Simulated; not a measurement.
# TlBiSe2, a composed functional: a self-consistent calculation at fixed positions

Program: an electronic-structure code (development build), plane waves with its own PAW datasets. The cell is a known structure type with other elements put in, at an estimated volume. It was generated, and needn't be a real material.

## Input

Lengths are in Å, energies in eV and positions fractional. Keys for the starting density, mixing and convergence are left out.

```yaml
crystal:
  lattice:
    - [2.137863, 3.702883, 0.0]
    - [-2.137863, 3.702883, 0.0]
    - [0.0, -2.468588, 7.595553]
  atoms:
    - { symbol: Tl, position: [0.5, 0.5, 0.5] }
    - { symbol: Bi, position: [0.0, 0.0, 0.0] }
    - { symbol: Se, position: [0.2624, 0.2624, 0.7872] }
    - { symbol: Se, position: [0.7376, 0.7376, 0.2128] }
kpoints:
  mp_grid: { grid: [5, 5, 3], shift: [0.0, 0.0, 0.5] }
magnetization:
  spin_polarized: false
scf:
  occupations: { method: fermi_dirac, width: 0.024 }
  lower_state_search: "off"
hamiltonian:
  pseudopotentials: { kind: paw }
  xc:
    exchange: { pbe: { weight: 1.0, kappa: 0.801, mu: 0.2049 } }
    correlation: pbesol
basis:
  ecutwfc: 420
```

## Result

- Free energy: -34761.3208 eV per cell, -8690.3302 eV per atom (its zero depends on the PAW datasets)
- Energy extrapolated to zero smearing: -34761.3208 eV per cell
- Valence electrons: 60
- k-points at the start of the run: 24
- Spin: not polarised

Electrons near each atom are the smooth valence density's integral over a sphere (radii in Å: Tl 1.40, Bi 1.40, Se 1.40). The spheres may overlap, only waves up to 11 Å⁻¹ are summed, and the values aren't ionic charges.

| Atom | Electrons |
|---|---|
| Tl 1 | 11.15 |
| Bi 2 | 12.63 |
| Se 3 | 14.96 |
| Se 4 | 14.96 |

Long-wave Fourier components of the smooth valence density, as its integral over the cell times exp(-iG·r), in electrons:

| h k l | d, Å | Re | Im |
|---|---|---|---|
| 0 0 1 | 7.596 | 8.63 | 0.00 |
| 0 0 2 | 3.798 | -4.05 | 0.00 |
| 0 1 0 | 3.655 | -0.81 | 0.00 |
| 1 1 -1 | 3.655 | -0.81 | 0.00 |
| 1 0 0 | 3.655 | -0.81 | 0.00 |
| 0 1 -1 | 3.522 | -6.53 | 0.00 |
| 1 1 0 | 3.522 | -6.52 | 0.00 |
| 1 0 -1 | 3.522 | -6.53 | 0.00 |
| 1 1 -2 | 3.105 | 36.5 | 0.00 |
| 0 1 1 | 3.105 | 36.5 | 0.00 |
| 1 0 1 | 3.105 | 36.5 | 0.00 |
| 0 1 -2 | 2.874 | -7.15 | 0.00 |
| 1 1 1 | 2.874 | -7.15 | 0.00 |
| 1 0 -2 | 2.874 | -7.15 | 0.00 |

This state isn't known to be the ground state.
